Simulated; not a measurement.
# TaNb, r2SCAN: a self-consistent calculation at fixed positions

Program: an electronic-structure code (development build), plane waves with its own PAW datasets. The system is an isolated atom, molecule or cluster in a periodic box.

## Input

Lengths are in Å, energies in eV and positions fractional. Keys for the starting density, mixing and convergence are left out.

```yaml
crystal:
  lattice:
    - [7.931533, 0.0, 0.0]
    - [0.0, 11.057487, 0.0]
    - [0.0, 0.0, 11.665757]
  atoms:
    - { symbol: Ta, position: [0.52418311, 0.647370503, 0.335082443], spin: 3.0 }
    - { symbol: Nb, position: [0.47581689, 0.352629497, 0.664917557], spin: -5.0 }
kpoints:
  mp_grid: { grid: [1, 1, 1], shift: [0.0, 0.0, 0.0] }
magnetization:
  spin_polarized: true
scf:
  occupations: { method: fermi_dirac }
hamiltonian:
  pseudopotentials: { kind: paw }
  xc: r2scan
basis:
  ecutwfc: 500
```

## Result

- Free energy: -14493.7210 eV per cell, -7246.8605 eV per atom (its zero depends on the PAW datasets)
- Energy extrapolated to zero smearing: -14493.6771 eV per cell
- Valence electrons: 26
- k-points at the start of the run: 1
- Spin: collinear
- Total spin moment of the cell: about -1.9 μB

Electrons near each atom are the smooth valence density's integral over a sphere (radii in Å: Ta 1.40, Nb 1.40). The spheres may overlap, only waves up to 11 Å⁻¹ are summed, and the values aren't ionic charges. The spin moments are the program's own, from other spheres that don't overlap.

| Atom | Electrons | Spin moment, μB |
|---|---|---|
| Ta 1 | 10.75 | 3.03 |
| Nb 2 | 11.08 | -4.50 |

Long-wave Fourier components of the smooth valence density, as its integral over the cell times exp(-iG·r), in electrons:

| h k l | d, Å | Re | Im |
|---|---|---|---|
| 0 0 1 | 11.666 | -12.6 | 0.01 |
| 0 1 0 | 11.057 | -14.7 | -0.01 |
| 0 1 1 | 8.025 | 23.0 | 0.00 |
| 0 1 -1 | 8.025 | -8.82 | 0.12 |
| 1 0 0 | 7.931 | -22.8 | -0.01 |
| 1 0 1 | 6.559 | 13.9 | -0.08 |
| 1 0 -1 | 6.559 | 8.21 | 0.12 |
| 1 1 0 | 6.445 | 10.3 | 0.11 |
| 1 -1 0 | 6.445 | 15.6 | -0.07 |
| 0 0 2 | 5.833 | -10.1 | -0.18 |
| 1 1 1 | 5.641 | -20.7 | 0.00 |
| 1 1 -1 | 5.641 | 10.7 | -0.19 |
| 1 -1 1 | 5.641 | 4.90 | 0.22 |
| 1 -1 -1 | 5.641 | -20.0 | -0.03 |

A later search on this cell and these settings reached a state 12 meV per atom lower, so the state above isn't the ground state.
